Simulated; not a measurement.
# Ir2Ag2Se2, r2SCAN: a self-consistent calculation at fixed positions

Program: an electronic-structure code (development build), plane waves with its own PAW datasets. The cell is a known structure type with other elements put in, at an estimated volume. It was generated, and needn't be a real material.

## Input

Lengths are in Å, energies in eV and positions fractional. Keys for the starting density, mixing and convergence are left out.

```yaml
crystal:
  lattice:
    - [4.088525, 0.0, 0.0]
    - [0.0, 4.053665, 0.0]
    - [0.0, 0.0, 6.284675]
  atoms:
    - { symbol: Ir, position: [0.25, 0.75, 0.105] }
    - { symbol: Ir, position: [0.75, 0.25, 0.895] }
    - { symbol: Ag, position: [0.25, 0.25, 0.449] }
    - { symbol: Ag, position: [0.75, 0.75, 0.551] }
    - { symbol: Se, position: [0.25, 0.25, 0.873] }
    - { symbol: Se, position: [0.75, 0.75, 0.127] }
kpoints:
  mp_grid: { grid: [5, 5, 3], shift: [0.5, 0.0, 0.5] }
magnetization:
  spin_polarized: false
scf:
  occupations: { method: fermi_dirac }
  lower_state_search: "off"
hamiltonian:
  pseudopotentials: { kind: paw }
  xc: r2scan
basis:
  ecutwfc: 500
```

## Result

- Free energy: -50053.5844 eV per cell, -8342.2641 eV per atom (its zero depends on the PAW datasets)
- Energy extrapolated to zero smearing: -50053.5558 eV per cell
- Valence electrons: 104
- k-points at the start of the run: 18
- Spin: not polarised

Electrons near each atom are the smooth valence density's integral over a sphere (radii in Å: Ir 1.40, Ag 1.40, Se 1.40). The spheres may overlap, only waves up to 11 Å⁻¹ are summed, and the values aren't ionic charges.

| Atom | Electrons |
|---|---|
| Ir 1 | 17.02 |
| Ir 2 | 17.02 |
| Ag 3 | 18.02 |
| Ag 4 | 18.02 |
| Se 5 | 16.56 |
| Se 6 | 16.56 |

Long-wave Fourier components of the smooth valence density, as its integral over the cell times exp(-iG·r), in electrons:

| h k l | d, Å | Re | Im |
|---|---|---|---|
| 0 0 1 | 6.285 | 11.1 | 0.00 |
| 1 0 1 | 3.427 | -5.79 | 0.00 |
| 1 0 -1 | 3.427 | 5.79 | 0.00 |
| 0 1 1 | 3.406 | 21.8 | 0.00 |
| 0 1 -1 | 3.406 | -21.8 | 0.00 |
| 0 0 2 | 3.142 | 25.5 | 0.00 |
| 1 1 0 | 2.879 | -26.3 | 0.00 |
| 1 -1 0 | 2.879 | 26.3 | 0.00 |
| 1 1 1 | 2.617 | 21.5 | 0.00 |
| 1 1 -1 | 2.617 | 21.5 | 0.00 |
| 1 -1 1 | 2.617 | -21.5 | 0.00 |
| 1 -1 -1 | 2.617 | -21.5 | 0.00 |
| 1 0 2 | 2.491 | 16.2 | 0.00 |
| 1 0 -2 | 2.491 | -16.2 | 0.00 |

This state isn't known to be the ground state.
